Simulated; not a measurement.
# Ge2Cd2As4, a composed functional: a self-consistent calculation at fixed positions

Program: an electronic-structure code (development build), plane waves with its own PAW datasets. The cell is a known structure type with other elements put in, then strained and with its atoms displaced. It was generated, and needn't be a real material.

## Input

Lengths are in Å, energies in eV and positions fractional. Keys for the starting density, mixing and convergence are left out.

```yaml
crystal:
  lattice:
    - [-0.208046, 5.878814, -0.143963]
    - [6.097981, -0.208046, 0.052782]
    - [2.895455, 2.970428, -5.530078]
  atoms:
    - { symbol: Ge, position: [0.478368, 0.473302, 0.008434] }
    - { symbol: Ge, position: [0.266625, 0.745663, 0.499751] }
    - { symbol: Cd, position: [0.068883, 0.003501, 0.994914] }
    - { symbol: Cd, position: [0.7476, 0.276835, 0.457308] }
    - { symbol: As, position: [0.342935, 0.403543, 0.790397] }
    - { symbol: As, position: [0.595577, 0.120522, 0.251132] }
    - { symbol: As, position: [0.840277, 0.843325, 0.763908] }
    - { symbol: As, position: [0.210475, 0.648466, 0.208038] }
kpoints:
  mp_grid: { grid: [4, 4, 4], shift: [0.5, 0.0, 0.5] }
magnetization:
  spin_polarized: false
scf:
  occupations: { method: fermi_dirac }
  lower_state_search: "off"
hamiltonian:
  pseudopotentials: { kind: paw }
  xc:
    exchange: { pbe: { weight: 1.0, kappa: 0.938, mu: 0.2716 } }
    correlation: pbe
basis:
  ecutwfc: 420
```

## Result

- Free energy: -44772.9294 eV per cell, -5596.6162 eV per atom (its zero depends on the PAW datasets)
- Energy extrapolated to zero smearing: -44772.9244 eV per cell
- Valence electrons: 128
- k-points at the start of the run: 32
- Spin: not polarised

Electrons near each atom are the smooth valence density's integral over a sphere (radii in Å: Ge 1.40, Cd 1.40, As 1.40). The spheres may overlap, only waves up to 11 Å⁻¹ are summed, and the values aren't ionic charges.

| Atom | Electrons |
|---|---|
| Ge 1 | 13.47 |
| Ge 2 | 13.02 |
| Cd 3 | 18.91 |
| Cd 4 | 18.78 |
| As 5 | 14.54 |
| As 6 | 14.27 |
| As 7 | 14.00 |
| As 8 | 14.31 |

Long-wave Fourier components of the smooth valence density, as its integral over the cell times exp(-iG·r), in electrons:

| h k l | d, Å | Re | Im |
|---|---|---|---|
| 0 0 1 | 5.479 | 8.33 | -4.70 |
| 0 1 0 | 5.355 | 0.35 | -2.45 |
| 0 1 1 | 5.287 | -2.70 | 0.66 |
| 1 0 1 | 5.277 | 4.42 | -9.75 |
| 1 0 0 | 5.069 | -5.39 | -8.56 |
| 1 -1 0 | 4.376 | -0.82 | -0.87 |
| 1 1 1 | 4.085 | -1.95 | -8.25 |
| 1 -1 1 | 3.500 | 46.9 | 42.8 |
| 1 -1 -1 | 3.344 | 50.3 | -47.1 |
| 1 1 2 | 3.312 | 44.6 | -39.9 |
| 1 1 0 | 3.239 | 46.1 | 32.7 |
| 1 0 2 | 3.170 | -1.71 | -4.70 |
| 0 1 -1 | 3.153 | 9.03 | 5.41 |
| 0 1 2 | 3.111 | 14.0 | -6.43 |

This state isn't known to be the ground state.
